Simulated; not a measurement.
# S6Sn2Hg2, LDA: a self-consistent calculation at fixed positions

Program: an electronic-structure code (development build), plane waves with its own PAW datasets. The cell is a known structure type with other elements put in, then strained and with its atoms displaced. It was generated, and needn't be a real material.

## Input

Lengths are in Å, energies in eV and positions fractional. Keys for the starting density, mixing and convergence are left out.

```yaml
crystal:
  lattice:
    - [6.65023, 0.108867, -0.104812]
    - [-3.149267, 5.773576, -0.001129]
    - [-2.194166, -2.181896, 6.969958]
  atoms:
    - { symbol: S, position: [0.052393, 0.347778, 0.166017] }
    - { symbol: S, position: [0.91942, 0.643183, 0.791907] }
    - { symbol: S, position: [0.281881, 0.247941, 0.738797] }
    - { symbol: S, position: [0.681726, 0.729328, 0.26162] }
    - { symbol: S, position: [0.499989, 0.132599, 0.302015] }
    - { symbol: S, position: [0.528779, 0.894428, 0.70543] }
    - { symbol: Sn, position: [0.466089, 0.459007, 0.345689] }
    - { symbol: Sn, position: [0.560336, 0.581977, 0.672033] }
    - { symbol: Hg, position: [0.86343, 0.241963, 0.644145] }
    - { symbol: Hg, position: [0.113444, 0.747851, 0.346703] }
kpoints:
  mp_grid: { grid: [4, 3, 3], shift: [0.5, 0.0, 0.5] }
magnetization:
  spin_polarized: false
scf:
  occupations: { method: fermi_dirac }
  lower_state_search: "off"
hamiltonian:
  pseudopotentials: { kind: paw }
  xc: lda
basis:
  ecutwfc: 420
```

## Result

- Free energy: -44016.1623 eV per cell, -4401.6162 eV per atom (its zero depends on the PAW datasets)
- Energy extrapolated to zero smearing: -44016.0975 eV per cell
- Valence electrons: 104
- k-points at the start of the run: 18
- Spin: not polarised

Electrons near each atom are the smooth valence density's integral over a sphere (radii in Å: S 1.32, Sn 1.40, Hg 1.40). The spheres may overlap, only waves up to 11 Å⁻¹ are summed, and the values aren't ionic charges.

| Atom | Electrons |
|---|---|
| S 1 | 5.16 |
| S 2 | 5.46 |
| S 3 | 5.15 |
| S 4 | 5.52 |
| S 5 | 5.27 |
| S 6 | 5.40 |
| Sn 7 | 13.18 |
| Sn 8 | 13.17 |
| Hg 9 | 18.53 |
| Hg 10 | 18.43 |

Long-wave Fourier components of the smooth valence density, as its integral over the cell times exp(-iG·r), in electrons:

| h k l | d, Å | Re | Im |
|---|---|---|---|
| 0 0 1 | 6.916 | -34.0 | 0.67 |
| 1 -1 0 | 5.619 | -0.13 | 0.38 |
| 0 1 0 | 5.550 | -19.8 | 1.95 |
| 1 0 -1 | 5.462 | 23.8 | -1.82 |
| 1 0 0 | 5.377 | -1.37 | 4.78 |
| 0 1 -1 | 5.160 | -9.83 | -2.77 |
| 1 -1 -1 | 4.640 | 19.1 | 0.04 |
| 1 -1 1 | 4.126 | -13.4 | 1.16 |
| 0 1 1 | 3.801 | 20.2 | 0.92 |
| 1 0 -2 | 3.669 | -16.1 | 0.17 |
| 1 0 1 | 3.593 | -15.6 | -2.96 |
| 0 0 2 | 3.458 | -32.2 | -0.47 |
| 0 1 -2 | 3.441 | 29.0 | -1.87 |
| 1 1 -1 | 3.419 | -42.5 | 1.49 |

This state isn't known to be the ground state.
